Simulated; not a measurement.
# SnCBH7, a composed functional: a self-consistent calculation at fixed positions

Program: an electronic-structure code (development build), plane waves with its own PAW datasets. The system is an isolated atom, molecule or cluster in a periodic box.

## Input

Lengths are in Å, energies in eV and positions fractional. Keys for the starting density, mixing and convergence are left out.

```yaml
crystal:
  lattice:
    - [10.89146, 0.0, 0.0]
    - [0.0, 11.231646, 0.0]
    - [0.0, 0.0, 12.811972]
  atoms:
    - { symbol: Sn, position: [0.474480666, 0.513930088, 0.393171232] }
    - { symbol: C, position: [0.463373322, 0.450812905, 0.551399496] }
    - { symbol: B, position: [0.544078556, 0.53454438, 0.624534596] }
    - { symbol: H, position: [0.382454395, 0.639874018, 0.372828844] }
    - { symbol: H, position: [0.429274703, 0.403690915, 0.314632763] }
    - { symbol: H, position: [0.629887459, 0.545764118, 0.368721834] }
    - { symbol: H, position: [0.370112541, 0.451269451, 0.57590624] }
    - { symbol: H, position: [0.502812335, 0.358902517, 0.557896222] }
    - { symbol: H, position: [0.529068555, 0.641097483, 0.622237972] }
    - { symbol: H, position: [0.615329089, 0.496702909, 0.685367237] }
kpoints:
  mp_grid: { grid: [1, 1, 1], shift: [0, 0, 0] }
magnetization:
  spin_polarized: false
scf:
  occupations: { method: fixed }
hamiltonian:
  pseudopotentials: { kind: paw }
  xc:
    exchange: pbe
    correlation: pbe
    exx: { coeff: 0.212, omega: 0.228 }
basis:
  ecutwfc: 420
```

## Result

- Free energy: -6544.4408 eV per cell, -654.4441 eV per atom (its zero depends on the PAW datasets)
- Valence electrons: 28
- k-points at the start of the run: 1
- Spin: not polarised

Electrons near each atom are the smooth valence density's integral over a sphere (radii in Å: Sn 1.40, C 1.06, B 1.15, H 0.66). The spheres may overlap, only waves up to 11 Å⁻¹ are summed, and the values aren't ionic charges.

| Atom | Electrons |
|---|---|
| Sn 1 | 12.57 |
| C 2 | 4.39 |
| B 3 | 3.26 |
| H 4 | 0.64 |
| H 5 | 0.68 |
| H 6 | 0.64 |
| H 7 | 0.89 |
| H 8 | 0.84 |
| H 9 | 0.79 |
| H 10 | 0.81 |

Long-wave Fourier components of the smooth valence density, as its integral over the cell times exp(-iG·r), in electrons:

| h k l | d, Å | Re | Im |
|---|---|---|---|
| 0 0 1 | 12.812 | -20.8 | -5.07 |
| 0 1 0 | 11.232 | -25.1 | 0.81 |
| 1 0 0 | 10.892 | -25.1 | -2.41 |
| 0 1 1 | 8.446 | 19.5 | 4.55 |
| 0 1 -1 | 8.446 | 18.0 | -5.20 |
| 1 0 1 | 8.298 | 16.6 | 6.94 |
| 1 0 -1 | 8.298 | 21.1 | -2.46 |
| 1 1 0 | 7.819 | 22.1 | 1.45 |
| 1 -1 0 | 7.819 | 23.1 | 2.63 |
| 1 1 1 | 6.674 | -15.3 | -6.84 |
| 1 1 -1 | 6.674 | -18.1 | 3.28 |
| 1 -1 1 | 6.674 | -14.9 | -6.32 |
| 1 -1 -1 | 6.674 | -19.8 | 2.00 |
| 0 0 2 | 6.406 | 5.39 | 6.73 |

This state isn't known to be the ground state.
